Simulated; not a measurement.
# Br4Au4, PBE: a self-consistent calculation at fixed positions

Program: an electronic-structure code (development build), plane waves with its own PAW datasets. The cell is strained, with displaced atoms. It was generated, and needn't be a real material.

## Input

Lengths are in Å, energies in eV and positions fractional. Keys for the starting density, mixing and convergence are left out.

```yaml
crystal:
  lattice:
    - [4.352547, 0.067104, -0.043351]
    - [0.067104, 4.411429, -0.092855]
    - [-0.122565, -0.262528, 12.255665]
  atoms:
    - { symbol: Br, position: [0.240623, 0.256404, 0.158861] }
    - { symbol: Br, position: [0.254081, 0.257992, 0.658928] }
    - { symbol: Br, position: [0.747745, 0.755297, 0.343696] }
    - { symbol: Br, position: [0.745083, 0.746843, 0.844081] }
    - { symbol: Au, position: [0.997046, 0.9975, 0.997577] }
    - { symbol: Au, position: [0.509113, 0.983979, 0.501436] }
    - { symbol: Au, position: [0.48829, 0.505257, 0.003399] }
    - { symbol: Au, position: [0.990156, 0.495535, 0.494553] }
kpoints:
  mp_grid: { grid: [4, 4, 2], shift: [0.0, 0.5, 0.5] }
magnetization:
  spin_polarized: false
scf:
  occupations: { method: fermi_dirac }
  lower_state_search: "off"
hamiltonian:
  pseudopotentials: { kind: paw }
  xc: pbe
basis:
  ecutwfc: 420
```

## Result

- Free energy: -63730.8914 eV per cell, -7966.3614 eV per atom (its zero depends on the PAW datasets)
- Energy extrapolated to zero smearing: -63730.8913 eV per cell
- Valence electrons: 104
- k-points at the start of the run: 16
- Spin: not polarised

Electrons near each atom are the smooth valence density's integral over a sphere (radii in Å: Br 1.40, Au 1.40). The spheres may overlap, only waves up to 11 Å⁻¹ are summed, and the values aren't ionic charges.

| Atom | Electrons |
|---|---|
| Br 1 | 6.10 |
| Br 2 | 6.08 |
| Br 3 | 6.20 |
| Br 4 | 6.12 |
| Au 5 | 17.83 |
| Au 6 | 17.83 |
| Au 7 | 17.73 |
| Au 8 | 17.79 |

Long-wave Fourier components of the smooth valence density, as its integral over the cell times exp(-iG·r), in electrons:

| h k l | d, Å | Re | Im |
|---|---|---|---|
| 0 0 1 | 12.246 | 0.02 | -0.57 |
| 0 0 2 | 6.123 | 57.9 | 0.78 |
| 0 1 0 | 4.407 | -0.42 | 1.81 |
| 1 0 0 | 4.350 | -0.02 | 0.95 |
| 0 1 -1 | 4.203 | -0.03 | -1.28 |
| 1 0 -1 | 4.124 | 0.19 | -2.06 |
| 0 1 1 | 4.092 | -0.05 | 0.60 |
| 0 0 3 | 4.082 | 0.05 | -1.34 |
| 1 0 1 | 4.075 | 0.21 | -2.95 |
| 0 1 -2 | 3.650 | 13.8 | 1.71 |
| 1 0 -2 | 3.579 | 13.6 | -0.76 |
| 1 0 2 | 3.515 | -13.2 | 2.94 |
| 0 1 2 | 3.508 | -13.0 | 2.03 |
| 1 1 0 | 3.143 | -11.9 | -0.63 |

This state isn't known to be the ground state.
